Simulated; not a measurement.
# K2AuO2, B3LYP: a self-consistent calculation at fixed positions

Program: an electronic-structure code (development build), plane waves with its own PAW datasets. The cell is a known structure type with other elements put in, then strained and with its atoms displaced. It was generated, and needn't be a real material.

## Input

Lengths are in Å, energies in eV and positions fractional. Keys for the starting density, mixing and convergence are left out.

```yaml
crystal:
  lattice:
    - [-0.009304, 4.301173, -0.059485]
    - [3.850114, -0.009304, -0.020809]
    - [1.954198, 2.242537, -6.899256]
  atoms:
    - { symbol: K, position: [0.664437, 0.649127, 0.690526] }
    - { symbol: K, position: [0.347062, 0.342375, 0.309047] }
    - { symbol: Au, position: [0.005447, 0.991344, 0.004859] }
    - { symbol: O, position: [0.864222, 0.864471, 0.266304] }
    - { symbol: O, position: [0.134058, 0.13571, 0.736907] }
kpoints:
  mp_grid: { grid: [3, 3, 2], shift: [0, 0, 0] }
magnetization:
  spin_polarized: false
scf:
  occupations: { method: fermi_dirac }
hamiltonian:
  pseudopotentials: { kind: paw }
  xc: b3lyp
basis:
  ecutwfc: 420
```

## Result

The hybrid ran on the mesh above. Its free energy and density were then corrected to a 5×5×3 mesh, by adding the change that a BLYP run showed between the two meshes.

- Free energy: -17389.5672 eV per cell, -3477.9134 eV per atom (its zero depends on the PAW datasets)
- Valence electrons: 49
- k-points at the start of the run: 10
- Spin: not polarised

Electrons near each atom are the smooth valence density's integral over a sphere (radii in Å: K 1.40, Au 1.40, O 0.95). The spheres may overlap, only waves up to 11 Å⁻¹ are summed, and the values aren't ionic charges.

| Atom | Electrons |
|---|---|
| K 1 | 7.83 |
| K 2 | 7.83 |
| Au 3 | 18.56 |
| O 4 | 5.71 |
| O 5 | 5.66 |

Long-wave Fourier components of the smooth valence density, as its integral over the cell times exp(-iG·r), in electrons:

| h k l | d, Å | Re | Im |
|---|---|---|---|
| 0 0 1 | 6.857 | 10.4 | -0.51 |
| 1 0 1 | 4.136 | 14.3 | -0.71 |
| 1 0 0 | 4.071 | 14.5 | -0.21 |
| 0 1 1 | 3.717 | 14.0 | 0.07 |
| 0 1 0 | 3.697 | 13.5 | 0.56 |
| 0 0 2 | 3.428 | -5.04 | -0.62 |
| 1 0 2 | 3.177 | 15.0 | -1.40 |
| 1 0 -1 | 3.089 | 14.6 | -0.55 |
| 0 1 2 | 2.960 | 14.2 | 0.37 |
| 0 1 -1 | 2.930 | 13.7 | 1.15 |
| 1 -1 0 | 2.875 | 29.5 | -1.54 |
| 1 1 1 | 2.861 | 29.5 | -0.24 |
| 1 1 2 | 2.666 | 6.63 | -0.39 |
| 1 -1 1 | 2.662 | 6.34 | -1.04 |

This state isn't known to be the ground state.
